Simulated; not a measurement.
# La2MgC2O6, r2SCAN: a self-consistent calculation at fixed positions

Program: an electronic-structure code (development build), plane waves with its own PAW datasets. The cell is a known structure type with other elements put in, at an estimated volume. It was generated, and needn't be a real material.

## Input

Lengths are in Å, energies in eV and positions fractional. Keys for the starting density, mixing and convergence are left out.

```yaml
crystal:
  lattice:
    - [5.290528, 0.0, 0.0]
    - [-2.645264, 4.581734, 0.0]
    - [-2.645264, 1.527241, 5.854341]
  atoms:
    - { symbol: La, position: [0.196, 0.804, 0.588] }
    - { symbol: La, position: [0.804, 0.196, 0.412] }
    - { symbol: Mg, position: [0.0, 0.0, 0.0] }
    - { symbol: C, position: [0.41, 0.59, 0.23] }
    - { symbol: C, position: [0.59, 0.41, 0.77] }
    - { symbol: O, position: [0.703, 0.682, 0.23] }
    - { symbol: O, position: [0.318, 0.791, 0.23] }
    - { symbol: O, position: [0.209, 0.297, 0.23] }
    - { symbol: O, position: [0.297, 0.318, 0.77] }
    - { symbol: O, position: [0.682, 0.209, 0.77] }
    - { symbol: O, position: [0.791, 0.703, 0.77] }
kpoints:
  mp_grid: { grid: [4, 4, 3], shift: [0.0, 0.0, 0.5] }
magnetization:
  spin_polarized: false
scf:
  occupations: { method: fermi_dirac }
  lower_state_search: "off"
hamiltonian:
  pseudopotentials: { kind: paw }
  xc: r2scan
basis:
  ecutwfc: 500
```

## Result

- Free energy: -18372.3996 eV per cell, -1670.2181 eV per atom (its zero depends on the PAW datasets)
- Energy extrapolated to zero smearing: -18372.2640 eV per cell
- Valence electrons: 76
- k-points at the start of the run: 26
- Spin: not polarised

Electrons near each atom are the smooth valence density's integral over a sphere (radii in Å: La 1.40, Mg 1.40, C 1.06, O 0.95). The spheres may overlap, only waves up to 11 Å⁻¹ are summed, and the values aren't ionic charges.

| Atom | Electrons |
|---|---|
| La 1 | 8.39 |
| La 2 | 8.39 |
| Mg 3 | 9.09 |
| C 4 | 5.12 |
| C 5 | 5.12 |
| O 6 | 5.88 |
| O 7 | 5.88 |
| O 8 | 5.88 |
| O 9 | 5.88 |
| O 10 | 5.88 |
| O 11 | 5.88 |

Long-wave Fourier components of the smooth valence density, as its integral over the cell times exp(-iG·r), in electrons:

| h k l | d, Å | Re | Im |
|---|---|---|---|
| 0 0 1 | 5.854 | -0.07 | 0.00 |
| 1 0 0 | 4.433 | 2.98 | 0.00 |
| 0 1 0 | 4.433 | 2.98 | 0.00 |
| 1 -1 -1 | 4.433 | 2.98 | 0.00 |
| 1 0 -1 | 4.062 | 9.51 | 0.00 |
| 1 -1 0 | 4.062 | 9.51 | 0.00 |
| 0 1 1 | 4.062 | 9.51 | 0.00 |
| 1 0 1 | 3.170 | -2.73 | 0.00 |
| 0 1 -1 | 3.170 | -2.73 | 0.00 |
| 1 -1 -2 | 3.170 | -2.73 | 0.00 |
| 0 0 2 | 2.927 | -18.5 | 0.00 |
| 0 1 2 | 2.788 | 23.1 | 0.00 |
| 1 0 -2 | 2.788 | 23.1 | 0.00 |
| 1 -1 1 | 2.788 | 23.1 | 0.00 |

This state isn't known to be the ground state.
